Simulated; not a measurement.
# Li2S2Rb2, a composed functional: a self-consistent calculation at fixed positions

Program: an electronic-structure code (development build), plane waves with its own PAW datasets. The cell is a slab in vacuum. It was generated, and needn't be a real material.

## Input

Lengths are in Å, energies in eV and positions fractional. Keys for the starting density, mixing and convergence are left out.

```yaml
crystal:
  lattice:
    - [4.139798, 0.0, 0.0]
    - [-0.269245, 4.303724, 0.0]
    - [0.0, 0.0, 22.876402]
  atoms:
    - { symbol: Li, position: [0.999705, 0.955595, 0.62843807] }
    - { symbol: Li, position: [0.482603, 0.462794, 0.62841023] }
    - { symbol: S, position: [0.95967, 0.479921, 0.37156193] }
    - { symbol: S, position: [0.464395, 0.960463, 0.56793891] }
    - { symbol: Rb, position: [0.967861, 0.514823, 0.51346005] }
    - { symbol: Rb, position: [0.482125, 0.978303, 0.41740178] }
kpoints:
  mp_grid: { grid: [4, 4, 1], shift: [0.5, 0.0, 0.0] }
magnetization:
  spin_polarized: false
scf:
  occupations: { method: fermi_dirac }
  lower_state_search: "off"
hamiltonian:
  pseudopotentials: { kind: paw }
  xc:
    exchange: { pbe: { weight: 1.0, kappa: 1.128, mu: 0.2706 } }
    correlation: pbe
efield:
  axis: 3
  dipole_correction: true
basis:
  ecutwfc: 420
```

## Result

- Free energy: -8847.6435 eV per cell, -1474.6073 eV per atom (its zero depends on the PAW datasets)
- Energy extrapolated to zero smearing: -8847.5398 eV per cell
- Valence electrons: 36
- k-points at the start of the run: 8
- Spin: not polarised

Electrons near each atom are the smooth valence density's integral over a sphere (radii in Å: Li 1.40, S 1.32, Rb 1.40). The spheres may overlap, only waves up to 11 Å⁻¹ are summed, and the values aren't ionic charges.

| Atom | Electrons |
|---|---|
| Li 1 | 2.62 |
| Li 2 | 2.54 |
| S 3 | 5.11 |
| S 4 | 5.37 |
| Rb 5 | 7.53 |
| Rb 6 | 7.51 |

Long-wave Fourier components of the smooth valence density, as its integral over the cell times exp(-iG·r), in electrons:

| h k l | d, Å | Re | Im |
|---|---|---|---|
| 0 0 1 | 22.876 | -30.0 | -1.27 |
| 0 0 2 | 11.438 | 15.7 | 1.62 |
| 0 0 3 | 7.625 | -1.05 | -0.64 |
| 0 0 4 | 5.719 | -7.30 | -1.22 |
| 0 0 5 | 4.575 | 7.77 | 2.97 |
| 0 1 0 | 4.304 | -0.11 | 1.97 |
| 0 1 1 | 4.229 | -0.59 | -0.60 |
| 0 1 -1 | 4.229 | 0.46 | -3.16 |
| 1 0 0 | 4.132 | -0.11 | 0.38 |
| 1 0 1 | 4.066 | 1.09 | -1.47 |
| 1 0 -1 | 4.066 | -0.61 | 0.87 |
| 0 1 2 | 4.028 | 0.80 | 0.45 |
| 0 1 -2 | 4.028 | -0.74 | 2.70 |
| 1 0 2 | 3.886 | -1.23 | 1.16 |

This state isn't known to be the ground state.
